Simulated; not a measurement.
# ClBi2O4Yb, r2SCAN: a self-consistent calculation at fixed positions

Program: an electronic-structure code (development build), plane waves with its own PAW datasets. The cell is strained, with displaced atoms. It was generated, and needn't be a real material.

## Input

Lengths are in Å, energies in eV and positions fractional. Keys for the starting density, mixing and convergence are left out.

```yaml
crystal:
  lattice:
    - [3.846755, 0.02116, -0.008554]
    - [0.02116, 3.863209, 0.010559]
    - [-0.019794, 0.024433, 8.866835]
  atoms:
    - { symbol: Cl, position: [0.991928, 0.992085, 0.529133] }
    - { symbol: Bi, position: [0.553092, 0.476809, 0.75532] }
    - { symbol: Bi, position: [0.458651, 0.494052, 0.273551] }
    - { symbol: O, position: [0.501247, 0.002265, 0.8503] }
    - { symbol: O, position: [0.007667, 0.510201, 0.840038] }
    - { symbol: O, position: [0.531643, 0.035693, 0.172138] }
    - { symbol: O, position: [0.991568, 0.531951, 0.145288] }
    - { symbol: Yb, position: [0.940596, 0.038497, 0.007768] }
kpoints:
  mp_grid: { grid: [5, 5, 2], shift: [0.5, 0.0, 0.0] }
magnetization:
  spin_polarized: false
scf:
  occupations: { method: fermi_dirac }
  lower_state_search: standard
hamiltonian:
  pseudopotentials: { kind: paw }
  xc: r2scan
basis:
  ecutwfc: 500
```

## Result

- Free energy: -41989.6125 eV per cell, -5248.7016 eV per atom (its zero depends on the PAW datasets)
- Energy extrapolated to zero smearing: -41989.4835 eV per cell
- Valence electrons: 85
- k-points at the start of the run: 26
- Spin: not polarised

Electrons near each atom are the smooth valence density's integral over a sphere (radii in Å: Cl 1.28, Bi 1.40, O 0.95, Yb 1.40). The spheres may overlap, only waves up to 11 Å⁻¹ are summed, and the values aren't ionic charges.

| Atom | Electrons |
|---|---|
| Cl 1 | 6.19 |
| Bi 2 | 13.16 |
| Bi 3 | 12.85 |
| O 4 | 5.82 |
| O 5 | 5.86 |
| O 6 | 5.82 |
| O 7 | 5.76 |
| Yb 8 | 22.17 |

Long-wave Fourier components of the smooth valence density, as its integral over the cell times exp(-iG·r), in electrons:

| h k l | d, Å | Re | Im |
|---|---|---|---|
| 0 0 1 | 8.867 | 27.5 | 0.14 |
| 0 0 2 | 4.433 | -4.73 | 0.32 |
| 0 1 0 | 3.863 | 3.44 | -5.81 |
| 1 0 0 | 3.847 | 3.56 | 8.74 |
| 0 1 1 | 3.549 | 14.2 | -5.01 |
| 1 0 -1 | 3.535 | 17.7 | 6.63 |
| 0 1 -1 | 3.534 | 13.5 | -3.60 |
| 1 0 1 | 3.523 | 10.3 | 7.85 |
| 0 0 3 | 2.956 | -1.60 | -0.64 |
| 0 1 2 | 2.921 | 32.4 | -6.73 |
| 1 0 -2 | 2.912 | 31.0 | 11.1 |
| 0 1 -2 | 2.905 | 33.0 | 2.45 |
| 1 0 2 | 2.899 | 35.1 | -1.23 |
| 1 1 0 | 2.741 | 15.5 | 6.08 |

This state isn't known to be the ground state.
